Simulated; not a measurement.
# Re4Pd3, r2SCAN: a self-consistent calculation at fixed positions

Program: an electronic-structure code (development build), plane waves with its own PAW datasets. The cell is a known structure type with other elements put in, then strained and with its atoms displaced. It was generated, and needn't be a real material.

## Input

Lengths are in Å, energies in eV and positions fractional. Keys for the starting density, mixing and convergence are left out.

```yaml
crystal:
  lattice:
    - [3.455756, -0.108899, 0.082395]
    - [-1.822188, 3.063981, 0.085694]
    - [-1.500844, 1.517257, 10.800077]
  atoms:
    - { symbol: Re, position: [0.717929, 0.29722, 0.153727] }
    - { symbol: Re, position: [0.245395, 0.698641, 0.847536] }
    - { symbol: Re, position: [0.148907, 0.85118, 0.43747] }
    - { symbol: Re, position: [0.843337, 0.148877, 0.558995] }
    - { symbol: Pd, position: [0.967139, 0.951907, 0.012708] }
    - { symbol: Pd, position: [0.422591, 0.603877, 0.274251] }
    - { symbol: Pd, position: [0.595463, 0.451833, 0.7185] }
kpoints:
  mp_grid: { grid: [6, 6, 2], shift: [0.0, 0.5, 0.0] }
magnetization:
  spin_polarized: false
scf:
  occupations: { method: fermi_dirac, width: 0.0126 }
  lower_state_search: "off"
hamiltonian:
  pseudopotentials: { kind: paw }
  xc: r2scan
basis:
  ecutwfc: 500
```

## Result

- Free energy: -64469.6772 eV per cell, -9209.9539 eV per atom (its zero depends on the PAW datasets)
- Energy extrapolated to zero smearing: -64469.6749 eV per cell
- Valence electrons: 114
- k-points at the start of the run: 36
- Spin: not polarised

Electrons near each atom are the smooth valence density's integral over a sphere (radii in Å: Re 1.40, Pd 1.40). The spheres may overlap, only waves up to 11 Å⁻¹ are summed, and the values aren't ionic charges.

| Atom | Electrons |
|---|---|
| Re 1 | 14.02 |
| Re 2 | 13.66 |
| Re 3 | 14.13 |
| Re 4 | 14.15 |
| Pd 5 | 17.77 |
| Pd 6 | 18.02 |
| Pd 7 | 17.94 |

Long-wave Fourier components of the smooth valence density, as its integral over the cell times exp(-iG·r), in electrons:

| h k l | d, Å | Re | Im |
|---|---|---|---|
| 0 0 1 | 10.759 | 1.10 | -1.87 |
| 0 0 2 | 5.380 | -4.52 | -3.34 |
| 0 0 3 | 3.587 | -1.11 | -2.29 |
| 1 -1 -1 | 3.063 | -2.65 | -2.54 |
| 1 -1 0 | 3.023 | 3.20 | -1.39 |
| 0 1 1 | 2.993 | 5.48 | 0.23 |
| 0 1 0 | 2.960 | -4.44 | 6.90 |
| 1 0 0 | 2.917 | -0.51 | 3.53 |
| 1 -1 -2 | 2.874 | 3.41 | 1.53 |
| 1 0 -1 | 2.819 | 8.38 | 0.35 |
| 0 1 2 | 2.813 | 11.8 | -0.46 |
| 1 0 1 | 2.813 | 1.76 | 2.49 |
| 1 -1 1 | 2.779 | 13.6 | -0.88 |
| 0 1 -1 | 2.733 | 0.08 | 5.50 |

This state isn't known to be the ground state.
